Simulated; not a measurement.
# IYbBi2O4, PBE: a self-consistent calculation at fixed positions

Program: an electronic-structure code (development build), plane waves with its own PAW datasets. The cell is strained, with displaced atoms. It was generated, and needn't be a real material.

## Input

Lengths are in Å, energies in eV and positions fractional. Keys for the starting density, mixing and convergence are left out.

```yaml
crystal:
  lattice:
    - [3.901712, -0.00312, -0.043888]
    - [-0.00312, 3.671405, 0.050353]
    - [-0.108139, 0.124069, 9.065478]
  atoms:
    - { symbol: I, position: [0.008087, 0.991469, 0.497076] }
    - { symbol: Yb, position: [0.007754, 0.997796, 0.996068] }
    - { symbol: Bi, position: [0.503205, 0.497371, 0.738548] }
    - { symbol: Bi, position: [0.490678, 0.512238, 0.260406] }
    - { symbol: O, position: [0.506926, 0.002024, 0.861861] }
    - { symbol: O, position: [0.010535, 0.486079, 0.862501] }
    - { symbol: O, position: [0.503094, 0.000415, 0.141564] }
    - { symbol: O, position: [0.993126, 0.495657, 0.1357] }
kpoints:
  mp_grid: { grid: [5, 5, 2], shift: [0.5, 0.5, 0.0] }
magnetization:
  spin_polarized: false
scf:
  occupations: { method: fermi_dirac }
  lower_state_search: "off"
hamiltonian:
  pseudopotentials: { kind: paw }
  xc: pbe
basis:
  ecutwfc: 420
```

## Result

- Free energy: -48373.2440 eV per cell, -6046.6555 eV per atom (its zero depends on the PAW datasets)
- Energy extrapolated to zero smearing: -48373.1153 eV per cell
- Valence electrons: 95
- k-points at the start of the run: 26
- Spin: not polarised

Electrons near each atom are the smooth valence density's integral over a sphere (radii in Å: I 1.40, Yb 1.40, Bi 1.40, O 0.95). The spheres may overlap, only waves up to 11 Å⁻¹ are summed, and the values aren't ionic charges.

| Atom | Electrons |
|---|---|
| I 1 | 15.17 |
| Yb 2 | 22.34 |
| Bi 3 | 12.87 |
| Bi 4 | 12.91 |
| O 5 | 5.77 |
| O 6 | 5.75 |
| O 7 | 5.77 |
| O 8 | 5.73 |

Long-wave Fourier components of the smooth valence density, as its integral over the cell times exp(-iG·r), in electrons:

| h k l | d, Å | Re | Im |
|---|---|---|---|
| 0 0 1 | 9.061 | 20.0 | 0.21 |
| 0 0 2 | 4.531 | 8.00 | 1.34 |
| 1 0 0 | 3.901 | 11.3 | -1.70 |
| 0 1 0 | 3.670 | 11.3 | 0.79 |
| 1 0 -1 | 3.614 | 8.33 | -0.47 |
| 1 0 1 | 3.553 | 7.55 | 0.19 |
| 0 1 1 | 3.435 | 8.66 | -0.69 |
| 0 1 -1 | 3.370 | 6.52 | -0.91 |
| 0 0 3 | 3.020 | -6.05 | 0.82 |
| 1 0 -2 | 2.990 | 41.7 | -2.27 |
| 1 0 2 | 2.923 | 42.0 | 0.16 |
| 0 1 2 | 2.891 | 40.6 | 1.70 |
| 0 1 -2 | 2.814 | 39.2 | -0.89 |
| 1 -1 0 | 2.675 | 21.3 | -0.45 |

This state isn't known to be the ground state.
